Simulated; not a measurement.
# I2Ba2H2, a composed functional: a self-consistent calculation at fixed positions

Program: an electronic-structure code (development build), plane waves with its own PAW datasets. The cell matches entry 1534963 of the Crystallography Open Database, at 1.028 times its volume per atom.

## Input

Lengths are in Å, energies in eV and positions fractional. Keys for the starting density, mixing and convergence are left out.

```yaml
crystal:
  lattice:
    - [4.759368, 0.0, 0.0]
    - [0.0, 4.759368, 0.0]
    - [0.0, 0.0, 7.823286]
  atoms:
    - { symbol: I, position: [0.25, 0.25, 0.6578] }
    - { symbol: I, position: [0.75, 0.75, 0.3422] }
    - { symbol: Ba, position: [0.25, 0.25, 0.1767] }
    - { symbol: Ba, position: [0.75, 0.75, 0.8233] }
    - { symbol: H, position: [0.75, 0.25, 0.0] }
    - { symbol: H, position: [0.25, 0.75, 0.0] }
kpoints:
  mp_grid: { grid: [4, 4, 3], shift: [0.5, 0.5, 0.0] }
magnetization:
  spin_polarized: false
scf:
  occupations: { method: cold, width: 0.01 }
  lower_state_search: "off"
hamiltonian:
  pseudopotentials: { kind: paw }
  xc:
    exchange: { pbe: { weight: 1.0, kappa: 0.58, mu: 0.1175 } }
    correlation: pbe
basis:
  ecutwfc: 420
```

## Result

- Free energy: -26553.4527 eV per cell, -4425.5754 eV per atom (its zero depends on the PAW datasets)
- Energy extrapolated to zero smearing: -26553.4527 eV per cell
- Valence electrons: 56
- k-points at the start of the run: 6
- Spin: not polarised

Electrons near each atom are the smooth valence density's integral over a sphere (radii in Å: I 1.40, Ba 1.40, H 0.66). The spheres may overlap, only waves up to 11 Å⁻¹ are summed, and the values aren't ionic charges.

| Atom | Electrons |
|---|---|
| I 1 | 15.11 |
| I 2 | 15.11 |
| Ba 3 | 7.31 |
| Ba 4 | 7.31 |
| H 5 | 0.60 |
| H 6 | 0.60 |

Long-wave Fourier components of the smooth valence density, as its integral over the cell times exp(-iG·r), in electrons:

| h k l | d, Å | Re | Im |
|---|---|---|---|
| 0 0 1 | 7.823 | -7.74 | 0.00 |
| 0 1 1 | 4.066 | 11.6 | 0.00 |
| 0 1 -1 | 4.066 | -11.6 | 0.00 |
| 1 0 1 | 4.066 | 11.6 | 0.00 |
| 1 0 -1 | 4.066 | -11.6 | 0.00 |
| 0 0 2 | 3.912 | -14.1 | 0.00 |
| 1 1 0 | 3.365 | -28.7 | 0.00 |
| 1 -1 0 | 3.365 | 28.7 | 0.00 |
| 1 1 1 | 3.091 | 9.77 | 0.00 |
| 1 1 -1 | 3.091 | 9.77 | 0.00 |
| 1 -1 1 | 3.091 | -9.77 | 0.00 |
| 1 -1 -1 | 3.091 | -9.77 | 0.00 |
| 0 1 2 | 3.022 | -24.2 | 0.00 |
| 0 1 -2 | 3.022 | 24.2 | 0.00 |

This state isn't known to be the ground state.
